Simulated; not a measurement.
# Tl2, r2SCAN: a self-consistent calculation at fixed positions

Program: an electronic-structure code (development build), plane waves with its own PAW datasets. The system is an isolated atom, molecule or cluster in a periodic box.

## Input

Lengths are in Å, energies in eV and positions fractional. Keys for the starting density, mixing and convergence are left out.

```yaml
crystal:
  lattice:
    - [10.113962, 0.0, 0.0]
    - [0.0, 14.354023, 0.0]
    - [0.0, 0.0, 12.579777]
  atoms:
    - { symbol: Tl, position: [0.229765, 0.814444, 0.38803] }
    - { symbol: Tl, position: [0.25312, 0.576416, 0.334898] }
kpoints:
  mp_grid: { grid: [1, 1, 1], shift: [0.0, 0.0, 0.0] }
magnetization:
  spin_polarized: false
scf:
  occupations: { method: fermi_dirac }
  lower_state_search: "off"
hamiltonian:
  pseudopotentials: { kind: paw }
  xc: r2scan
basis:
  ecutwfc: 500
```

## Result

- Free energy: -22913.8457 eV per cell, -11456.9229 eV per atom (its zero depends on the PAW datasets)
- Energy extrapolated to zero smearing: -22913.7434 eV per cell
- Valence electrons: 26
- k-points at the start of the run: 1
- Spin: not polarised

Electrons near each atom are the smooth valence density's integral over a sphere (radii in Å: Tl 1.40). The spheres may overlap, only waves up to 11 Å⁻¹ are summed, and the values aren't ionic charges.

| Atom | Electrons |
|---|---|
| Tl 1 | 11.16 |
| Tl 2 | 11.16 |

Long-wave Fourier components of the smooth valence density, as its integral over the cell times exp(-iG·r), in electrons:

| h k l | d, Å | Re | Im |
|---|---|---|---|
| 0 1 0 | 14.354 | -6.15 | 17.2 |
| 0 0 1 | 12.580 | -15.8 | -18.8 |
| 1 0 0 | 10.114 | 1.31 | -24.3 |
| 0 1 1 | 9.461 | 13.6 | -5.10 |
| 0 1 -1 | 9.461 | -10.1 | -17.4 |
| 1 1 0 | 8.268 | 17.0 | 7.10 |
| 1 -1 0 | 8.268 | -15.3 | 4.55 |
| 1 0 1 | 7.882 | -18.7 | 14.1 |
| 1 0 -1 | 7.882 | 16.6 | 15.6 |
| 0 2 0 | 7.177 | -1.26 | -1.03 |
| 1 1 1 | 6.909 | -4.50 | -14.3 |
| 1 1 -1 | 6.909 | -17.7 | 9.06 |
| 1 -1 1 | 6.909 | 15.0 | 9.87 |
| 1 -1 -1 | 6.909 | 4.94 | -11.3 |

This state isn't known to be the ground state.
